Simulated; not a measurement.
# Cs2Zr2Co2Se6, r2SCAN: a self-consistent calculation at fixed positions

Program: an electronic-structure code (development build), plane waves with its own PAW datasets. The cell is a known structure type with other elements put in, then strained and with its atoms displaced. It was generated, and needn't be a real material.

## Input

Lengths are in Å, energies in eV and positions fractional. Keys for the starting density, mixing and convergence are left out.

```yaml
crystal:
  lattice:
    - [3.932418, 0.028682, 0.075347]
    - [1.908005, -7.748658, -0.15827]
    - [-0.1972, -0.252707, -10.122483]
  atoms:
    - { symbol: Cs, position: [0.786173, 0.489703, 0.742725] }
    - { symbol: Cs, position: [0.237076, 0.472654, 0.25405] }
    - { symbol: Zr, position: [0.994563, 0.9983, 0.987661] }
    - { symbol: Zr, position: [0.968181, 0.973002, 0.482536] }
    - { symbol: Co, position: [0.463315, 0.082265, 0.738531] }
    - { symbol: Co, position: [0.573211, 0.938503, 0.252901] }
    - { symbol: Se, position: [0.403919, 0.254563, 0.960385] }
    - { symbol: Se, position: [0.66241, 0.762172, 0.461817] }
    - { symbol: Se, position: [0.62412, 0.771355, 0.051033] }
    - { symbol: Se, position: [0.429918, 0.240561, 0.545669] }
    - { symbol: Se, position: [0.0785, 0.872308, 0.737963] }
    - { symbol: Se, position: [0.959013, 0.123106, 0.244013] }
kpoints:
  mp_grid: { grid: [5, 3, 2], shift: [0.0, 0.0, 0.0] }
magnetization:
  spin_polarized: false
scf:
  occupations: { method: fermi_dirac }
  lower_state_search: "off"
hamiltonian:
  pseudopotentials: { kind: paw }
  xc: r2scan
basis:
  ecutwfc: 500
```

## Result

- Free energy: -62905.4455 eV per cell, -5242.1205 eV per atom (its zero depends on the PAW datasets)
- Energy extrapolated to zero smearing: -62905.2417 eV per cell
- Valence electrons: 172
- k-points at the start of the run: 16
- Spin: not polarised

Electrons near each atom are the smooth valence density's integral over a sphere (radii in Å: Cs 1.40, Zr 1.40, Co 1.39, Se 1.40). The spheres may overlap, only waves up to 11 Å⁻¹ are summed, and the values aren't ionic charges.

| Atom | Electrons |
|---|---|
| Cs 1 | 6.71 |
| Cs 2 | 6.72 |
| Zr 3 | 9.85 |
| Zr 4 | 10.12 |
| Co 5 | 16.50 |
| Co 6 | 16.63 |
| Se 7 | 15.10 |
| Se 8 | 15.34 |
| Se 9 | 15.16 |
| Se 10 | 15.17 |
| Se 11 | 15.16 |
| Se 12 | 15.24 |

Long-wave Fourier components of the smooth valence density, as its integral over the cell times exp(-iG·r), in electrons:

| h k l | d, Å | Re | Im |
|---|---|---|---|
| 0 0 1 | 10.107 | -2.80 | -0.78 |
| 0 1 0 | 7.755 | 59.9 | -1.65 |
| 0 1 1 | 6.306 | 6.81 | -5.15 |
| 0 1 -1 | 6.010 | -9.74 | -0.33 |
| 0 0 2 | 5.054 | -4.47 | -4.41 |
| 0 1 2 | 4.334 | -15.7 | 2.18 |
| 0 1 -2 | 4.141 | -16.3 | 4.81 |
| 0 2 0 | 3.878 | -9.38 | 6.98 |
| 1 0 0 | 3.822 | -24.1 | 9.05 |
| 1 1 0 | 3.797 | -26.0 | 13.8 |
| 0 2 1 | 3.682 | -0.47 | -3.08 |
| 1 0 -1 | 3.635 | -18.7 | -1.24 |
| 1 1 -1 | 3.584 | 15.2 | -9.02 |
| 0 2 -1 | 3.562 | 0.02 | 3.69 |

This state isn't known to be the ground state.
